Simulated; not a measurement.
# Se2PtK, r2SCAN: a self-consistent calculation at fixed positions

Program: an electronic-structure code (development build), plane waves with its own PAW datasets. The cell is a known structure type with other elements put in, at an estimated volume. It was generated, and needn't be a real material.

## Input

Lengths are in Å, energies in eV and positions fractional. Keys for the starting density, mixing and convergence are left out.

```yaml
crystal:
  lattice:
    - [0.0, 3.888823, 0.0]
    - [3.368141, -1.944411, 0.0]
    - [-1.121101, 1.944411, -7.5626]
  atoms:
    - { symbol: Se, position: [0.77273, 0.72715, 0.18169] }
    - { symbol: Se, position: [0.22727, 0.27285, 0.81831] }
    - { symbol: Pt, position: [0.5, 0.0, 0.0] }
    - { symbol: K, position: [0.0, 0.5, 0.5] }
kpoints:
  mp_grid: { grid: [5, 5, 3], shift: [0.5, 0.5, 0.5] }
magnetization:
  spin_polarized: false
scf:
  occupations: { method: fermi_dirac }
  lower_state_search: "off"
hamiltonian:
  pseudopotentials: { kind: paw }
  xc: r2scan
basis:
  ecutwfc: 500
```

## Result

- Free energy: -25038.0189 eV per cell, -6259.5047 eV per atom (its zero depends on the PAW datasets)
- Energy extrapolated to zero smearing: -25037.9668 eV per cell
- Valence electrons: 59
- k-points at the start of the run: 38
- Spin: not polarised

Electrons near each atom are the smooth valence density's integral over a sphere (radii in Å: Se 1.40, Pt 1.40, K 1.40). The spheres may overlap, only waves up to 11 Å⁻¹ are summed, and the values aren't ionic charges.

| Atom | Electrons |
|---|---|
| Se 1 | 15.05 |
| Se 2 | 15.05 |
| Pt 3 | 16.88 |
| K 4 | 7.86 |

Long-wave Fourier components of the smooth valence density, as its integral over the cell times exp(-iG·r), in electrons:

| h k l | d, Å | Re | Im |
|---|---|---|---|
| 0 0 1 | 7.563 | 21.0 | 0.00 |
| 0 0 2 | 3.781 | 2.59 | 0.00 |
| 0 1 0 | 3.332 | 3.05 | 0.00 |
| 1 0 0 | 3.331 | -3.06 | 0.00 |
| 1 -1 1 | 3.331 | -3.06 | 0.00 |
| 1 0 1 | 3.229 | 4.94 | 0.00 |
| 1 -1 0 | 3.229 | 4.98 | 0.00 |
| 0 1 -1 | 3.229 | -4.95 | 0.00 |
| 0 1 1 | 2.896 | 33.2 | 0.00 |
| 1 0 -1 | 2.896 | -33.2 | 0.00 |
| 1 -1 2 | 2.896 | -33.2 | 0.00 |
| 1 0 2 | 2.704 | 8.00 | 0.00 |
| 1 -1 -1 | 2.704 | 8.00 | 0.00 |
| 0 1 -2 | 2.704 | -7.99 | 0.00 |

This state isn't known to be the ground state.
